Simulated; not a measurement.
# Cr4Cl8, PBEsol +U: a self-consistent calculation at fixed positions

Program: an electronic-structure code (development build), plane waves with its own PAW datasets. The cell is strained, with displaced atoms. It was generated, and needn't be a real material.

## Input

Lengths are in Å, energies in eV and positions fractional. Keys for the starting density, mixing and convergence are left out.

```yaml
crystal:
  lattice:
    - [5.997172, 0.026204, -0.006216]
    - [0.029055, 6.700943, 0.012927]
    - [-0.007258, 0.013614, 7.045438]
  atoms:
    - { symbol: Cr, position: [0.996468, 0.004389, 0.998964], spin: 3.0 }
    - { symbol: Cr, position: [0.99246, 0.003365, 0.498357], spin: 3.0 }
    - { symbol: Cr, position: [0.49777, 0.498116, 0.252988], spin: 3.0 }
    - { symbol: Cr, position: [0.502264, 0.501318, 0.754525], spin: 3.0 }
    - { symbol: Cl, position: [0.274343, 0.364407, 0.998745] }
    - { symbol: Cl, position: [0.284223, 0.373896, 0.502574] }
    - { symbol: Cl, position: [0.719267, 0.646098, 0.999151] }
    - { symbol: Cl, position: [0.714139, 0.639749, 0.501333] }
    - { symbol: Cl, position: [0.772963, 0.131236, 0.255983] }
    - { symbol: Cl, position: [0.779558, 0.141634, 0.750589] }
    - { symbol: Cl, position: [0.219914, 0.861211, 0.24927] }
    - { symbol: Cl, position: [0.223626, 0.863267, 0.754322] }
kpoints:
  mp_grid: { grid: [3, 3, 3], shift: [0.0, 0.5, 0.0] }
magnetization:
  spin_polarized: true
scf:
  occupations: { method: fermi_dirac }
hamiltonian:
  pseudopotentials: { kind: paw }
  xc: pbesol
  hubbard:
    sites: [{ species: Cr, l: d, u_eff: 5.24 }]
    projectors: all-electron-ortho-atomic
basis:
  ecutwfc: 420
```

## Result

- Free energy: -21886.8894 eV per cell, -1823.9074 eV per atom (its zero depends on the PAW datasets)
- Energy extrapolated to zero smearing: -21886.8894 eV per cell
- Valence electrons: 112
- k-points at the start of the run: 14
- Spin: collinear
- Total spin moment of the cell: about 16.0 μB

Electrons near each atom are the smooth valence density's integral over a sphere (radii in Å: Cr 1.40, Cl 1.28). The spheres may overlap, only waves up to 11 Å⁻¹ are summed, and the values aren't ionic charges. The spin moments are the program's own, from other spheres that don't overlap.

| Atom | Electrons | Spin moment, μB |
|---|---|---|
| Cr 1 | 13.02 | 3.45 |
| Cr 2 | 13.03 | 3.41 |
| Cr 3 | 13.02 | 3.42 |
| Cr 4 | 13.06 | 3.45 |
| Cl 5 | 6.26 | -0.04 |
| Cl 6 | 6.29 | -0.04 |
| Cl 7 | 6.26 | -0.04 |
| Cl 8 | 6.27 | -0.04 |
| Cl 9 | 6.29 | -0.04 |
| Cl 10 | 6.28 | -0.04 |
| Cl 11 | 6.26 | -0.05 |
| Cl 12 | 6.25 | -0.05 |

Long-wave Fourier components of the smooth valence density, as the integral over the cell of the density times exp(-iG·r), in electrons:

| h k l | d, Å | Re | Im |
|---|---|---|---|
| 0 0 1 | 7.045 | 0.11 | 0.19 |
| 0 1 0 | 6.701 | -0.03 | 0.05 |
| 1 0 0 | 5.997 | -0.61 | 0.80 |
| 0 1 1 | 4.865 | 0.37 | -0.28 |
| 0 1 -1 | 4.846 | 0.20 | 0.51 |
| 1 0 -1 | 4.571 | 0.60 | -0.66 |
| 1 0 1 | 4.562 | 0.18 | -0.64 |
| 1 1 0 | 4.488 | 50.0 | 0.75 |
| 1 -1 0 | 4.449 | 49.6 | 2.14 |
| 1 1 1 | 3.787 | 0.42 | -0.60 |
| 1 1 -1 | 3.784 | -1.64 | -0.66 |
| 1 -1 -1 | 3.769 | 0.03 | -0.38 |
| 1 -1 1 | 3.755 | 0.23 | -0.41 |
| 0 0 2 | 3.523 | 0.04 | 1.78 |

This state isn't known to be the ground state.
